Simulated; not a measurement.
# Mo2K4O8, a composed functional: a self-consistent calculation at fixed positions

Program: an electronic-structure code (development build), plane waves with its own PAW datasets. The cell is strained, with displaced atoms. It was generated, and needn't be a real material.

## Input

Lengths are in Å, energies in eV and positions fractional. Keys for the starting density, mixing and convergence are left out.

```yaml
crystal:
  lattice:
    - [0.034125, 6.199729, 0.078571]
    - [6.031359, -3.065218, -0.065232]
    - [3.235609, -0.069362, -7.226045]
  atoms:
    - { symbol: Mo, position: [0.18073, 0.351329, 0.771334] }
    - { symbol: Mo, position: [0.82501, 0.649858, 0.224447] }
    - { symbol: K, position: [0.829281, 0.678143, 0.754525] }
    - { symbol: K, position: [0.147364, 0.30629, 0.258741] }
    - { symbol: K, position: [0.508268, 0.021927, 0.766607] }
    - { symbol: K, position: [0.490744, 0.984124, 0.233793] }
    - { symbol: O, position: [0.339074, 0.669378, 0.616942] }
    - { symbol: O, position: [0.669641, 0.33551, 0.378747] }
    - { symbol: O, position: [0.090114, 0.179525, 0.641631] }
    - { symbol: O, position: [0.913992, 0.824197, 0.362309] }
    - { symbol: O, position: [0.373938, 0.282678, 0.922099] }
    - { symbol: O, position: [0.092714, 0.719388, 0.073137] }
    - { symbol: O, position: [0.628027, 0.715288, 0.07998] }
    - { symbol: O, position: [0.914536, 0.290134, 0.920986] }
kpoints:
  mp_grid: { grid: [4, 3, 3], shift: [0.0, 0.0, 0.0] }
magnetization:
  spin_polarized: false
scf:
  occupations: { method: tetrahedron }
  lower_state_search: "off"
hamiltonian:
  pseudopotentials: { kind: paw }
  xc: { exchange: slater, correlation: pbe }
basis:
  ecutwfc: 420
```

## Result

- Free energy: -19881.1756 eV per cell, -1420.0840 eV per atom (its zero depends on the PAW datasets)
- Valence electrons: 112
- k-points at the start of the run: 19
- Spin: not polarised

Electrons near each atom are the smooth valence density's integral over a sphere (radii in Å: Mo 1.40, K 1.40, O 0.95). The spheres may overlap, only waves up to 11 Å⁻¹ are summed, and the values aren't ionic charges.

| Atom | Electrons |
|---|---|
| Mo 1 | 14.37 |
| Mo 2 | 14.29 |
| K 3 | 7.82 |
| K 4 | 7.82 |
| K 5 | 7.81 |
| K 6 | 7.81 |
| O 7 | 5.61 |
| O 8 | 5.63 |
| O 9 | 5.69 |
| O 10 | 5.62 |
| O 11 | 5.66 |
| O 12 | 5.59 |
| O 13 | 5.67 |
| O 14 | 5.59 |

Long-wave Fourier components of the smooth valence density, as its integral over the cell times exp(-iG·r), in electrons:

| h k l | d, Å | Re | Im |
|---|---|---|---|
| 0 0 1 | 7.210 | 9.63 | 0.15 |
| 0 1 1 | 5.643 | 14.0 | -0.20 |
| 0 1 0 | 5.509 | -10.0 | -0.39 |
| 1 0 0 | 5.450 | 8.69 | 0.22 |
| 1 -1 0 | 5.355 | 9.51 | -0.39 |
| 1 -1 -1 | 4.845 | 17.3 | -1.63 |
| 1 0 1 | 4.788 | 17.8 | -0.58 |
| 1 0 -1 | 4.010 | -17.5 | 1.35 |
| 1 -1 1 | 3.904 | -17.1 | -0.49 |
| 0 1 2 | 3.826 | 20.9 | 0.87 |
| 0 1 -1 | 3.702 | -18.3 | 1.20 |
| 0 0 2 | 3.605 | -29.7 | 0.78 |
| 1 1 1 | 3.380 | -10.6 | -0.31 |
| 1 -1 -2 | 3.356 | -11.8 | -0.12 |

This state isn't known to be the ground state.
